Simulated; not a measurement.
# Cd4Pr4, PBE +U: a self-consistent calculation at fixed positions

Program: an electronic-structure code (development build), plane waves with its own PAW datasets. The cell is strained, with displaced atoms. It was generated, and needn't be a real material.

## Input

Lengths are in Å, energies in eV and positions fractional. Keys for the starting density, mixing and convergence are left out.

```yaml
crystal:
  lattice:
    - [7.506374, 3.713981, -0.055891]
    - [-0.033972, 7.495905, -0.029428]
    - [-0.021298, -0.015222, 3.894201]
  atoms:
    - { symbol: Cd, position: [0.985829, 0.995147, 0.956672], spin: 0.0 }
    - { symbol: Cd, position: [0.958806, 0.496802, 0.977507], spin: 0.0 }
    - { symbol: Cd, position: [0.516574, 0.255729, 0.004489], spin: 0.0 }
    - { symbol: Cd, position: [0.498945, 0.759292, 0.980785], spin: 0.0 }
    - { symbol: Pr, position: [0.254552, 0.147764, 0.497864], spin: 2.0 }
    - { symbol: Pr, position: [0.235924, 0.635848, 0.471387], spin: 2.0 }
    - { symbol: Pr, position: [0.770085, 0.370394, 0.498875], spin: 2.0 }
    - { symbol: Pr, position: [0.772864, 0.893435, 0.426598], spin: 2.0 }
kpoints:
  mp_grid: { grid: [3, 3, 5], shift: [0.5, 0.5, 0.0] }
magnetization:
  spin_polarized: true
scf:
  occupations: { method: cold, width: 0.0297 }
hamiltonian:
  pseudopotentials: { kind: paw }
  xc: pbe
  hubbard:
    projectors: all-electron-ortho-atomic
    sites: [{ species: Pr, l: f, u_eff: 3.17 }]
basis:
  ecutwfc: 420
```

## Result

- Free energy: -60755.2744 eV per cell, -7594.4093 eV per atom (its zero depends on the PAW datasets)
- Energy extrapolated to zero smearing: -60755.2749 eV per cell
- Valence electrons: 132
- k-points at the start of the run: 23
- Spin: collinear
- Total spin moment of the cell: about 10.2 μB

Electrons near each atom are the smooth valence density's integral over a sphere (radii in Å: Cd 1.40, Pr 1.40). The spheres may overlap, only waves up to 11 Å⁻¹ are summed, and the values aren't ionic charges. The spin moments are the program's own, from other spheres that don't overlap.

| Atom | Electrons | Spin moment, μB |
|---|---|---|
| Cd 1 | 18.92 | 0.02 |
| Cd 2 | 18.91 | 0.02 |
| Cd 3 | 18.83 | 0.03 |
| Cd 4 | 18.76 | 0.04 |
| Pr 5 | 10.38 | 2.26 |
| Pr 6 | 10.39 | 2.25 |
| Pr 7 | 10.47 | 2.10 |
| Pr 8 | 10.47 | 2.14 |

Long-wave Fourier components of the smooth valence density, as its integral over the cell times exp(-iG·r), in electrons:

| h k l | d, Å | Re | Im |
|---|---|---|---|
| 1 0 0 | 7.523 | 3.08 | 8.11 |
| 0 1 0 | 6.734 | 0.83 | -1.48 |
| 1 1 0 | 6.685 | 2.28 | -0.47 |
| 1 -1 0 | 4.186 | -2.60 | -2.35 |
| 2 1 0 | 4.151 | -0.06 | -1.48 |
| 0 0 1 | 3.894 | 32.3 | 2.95 |
| 2 0 0 | 3.761 | 30.3 | 10.4 |
| 1 2 0 | 3.748 | 31.9 | 8.27 |
| 1 0 -1 | 3.474 | -4.05 | 3.01 |
| 1 0 1 | 3.443 | -2.24 | 11.1 |
| 1 1 -1 | 3.382 | -4.49 | -5.66 |
| 0 1 -1 | 3.374 | -0.19 | 1.06 |
| 0 1 1 | 3.368 | 0.44 | 1.94 |
| 0 2 0 | 3.367 | -1.49 | 4.40 |

This state isn't known to be the ground state. An open f shell has many self-consistent states, and a run often ends in a higher one.
